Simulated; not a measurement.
# BiKO6Co6, r2SCAN: a self-consistent calculation at fixed positions

Program: an electronic-structure code (development build), plane waves with its own PAW datasets. The cell is a slab in vacuum. It was generated, and needn't be a real material.

## Input

Lengths are in Å, energies in eV and positions fractional. Keys for the starting density, mixing and convergence are left out.

```yaml
crystal:
  lattice:
    - [5.265484, 0.0, 0.0]
    - [-0.95446, 5.185683, 0.0]
    - [0.0, 0.0, 21.22666881]
  atoms:
    - { symbol: Bi, position: [0.895579, 0.87638, 0.49791385] }
    - { symbol: K, position: [0.279977, 0.299006, 0.59956034] }
    - { symbol: O, position: [0.125547, 0.763036, 0.56444272] }
    - { symbol: O, position: [0.213364, 0.256919, 0.46918392] }
    - { symbol: O, position: [0.684515, 0.069502, 0.55169351] }
    - { symbol: O, position: [0.630183, 0.035186, 0.42694398] }
    - { symbol: O, position: [0.057988, 0.679013, 0.43159178] }
    - { symbol: O, position: [0.641829, 0.584993, 0.52042331] }
    - { symbol: Co, position: [0.574044, 0.292685, 0.50921677] }
    - { symbol: Co, position: [0.83228, 0.461438, 0.57096381] }
    - { symbol: Co, position: [0.332571, 0.040432, 0.40043966] }
    - { symbol: Co, position: [0.26243, 0.631659, 0.48780958] }
    - { symbol: Co, position: [0.00603, 0.345328, 0.41879214] }
    - { symbol: Co, position: [0.456979, 0.815892, 0.56762891] }
kpoints:
  mp_grid: { grid: [4, 4, 1], shift: [0.5, 0.5, 0.0] }
magnetization:
  spin_polarized: false
scf:
  occupations: { method: fermi_dirac }
  lower_state_search: "off"
hamiltonian:
  pseudopotentials: { kind: paw }
  xc: r2scan
efield:
  axis: 3
  dipole_correction: true
basis:
  ecutwfc: 500
```

## Result

- Free energy: -48128.4001 eV per cell, -3437.7429 eV per atom (its zero depends on the PAW datasets)
- Energy extrapolated to zero smearing: -48128.1488 eV per cell
- Valence electrons: 162
- k-points at the start of the run: 8
- Spin: not polarised

Electrons near each atom are the smooth valence density's integral over a sphere (radii in Å: Bi 1.40, K 1.40, O 0.95, Co 1.39). The spheres may overlap, only waves up to 11 Å⁻¹ are summed, and the values aren't ionic charges.

| Atom | Electrons |
|---|---|
| Bi 1 | 13.68 |
| K 2 | 8.05 |
| O 3 | 5.90 |
| O 4 | 5.85 |
| O 5 | 6.08 |
| O 6 | 5.73 |
| O 7 | 5.96 |
| O 8 | 6.32 |
| Co 9 | 19.43 |
| Co 10 | 17.94 |
| Co 11 | 17.13 |
| Co 12 | 18.24 |
| Co 13 | 17.82 |
| Co 14 | 18.52 |

Long-wave Fourier components of the smooth valence density, as its integral over the cell times exp(-iG·r), in electrons:

| h k l | d, Å | Re | Im |
|---|---|---|---|
| 0 0 1 | 21.227 | -148 | -0.51 |
| 0 0 2 | 10.613 | 112 | -0.53 |
| 0 0 3 | 7.076 | -63.9 | 3.84 |
| 0 0 4 | 5.307 | 18.6 | -8.90 |
| 0 1 0 | 5.186 | -7.19 | -3.87 |
| 1 0 0 | 5.178 | -5.54 | -10.6 |
| 0 1 1 | 5.037 | 0.00 | -7.39 |
| 0 1 -1 | 5.037 | 16.2 | 11.0 |
| 1 0 1 | 5.031 | -4.60 | 0.05 |
| 1 0 -1 | 5.031 | 15.6 | 15.4 |
| 0 1 2 | 4.659 | 3.96 | 17.9 |
| 0 1 -2 | 4.659 | -24.6 | -11.2 |
| 1 0 2 | 4.654 | 12.3 | 13.5 |
| 1 0 -2 | 4.654 | -23.3 | -14.9 |

This state isn't known to be the ground state.
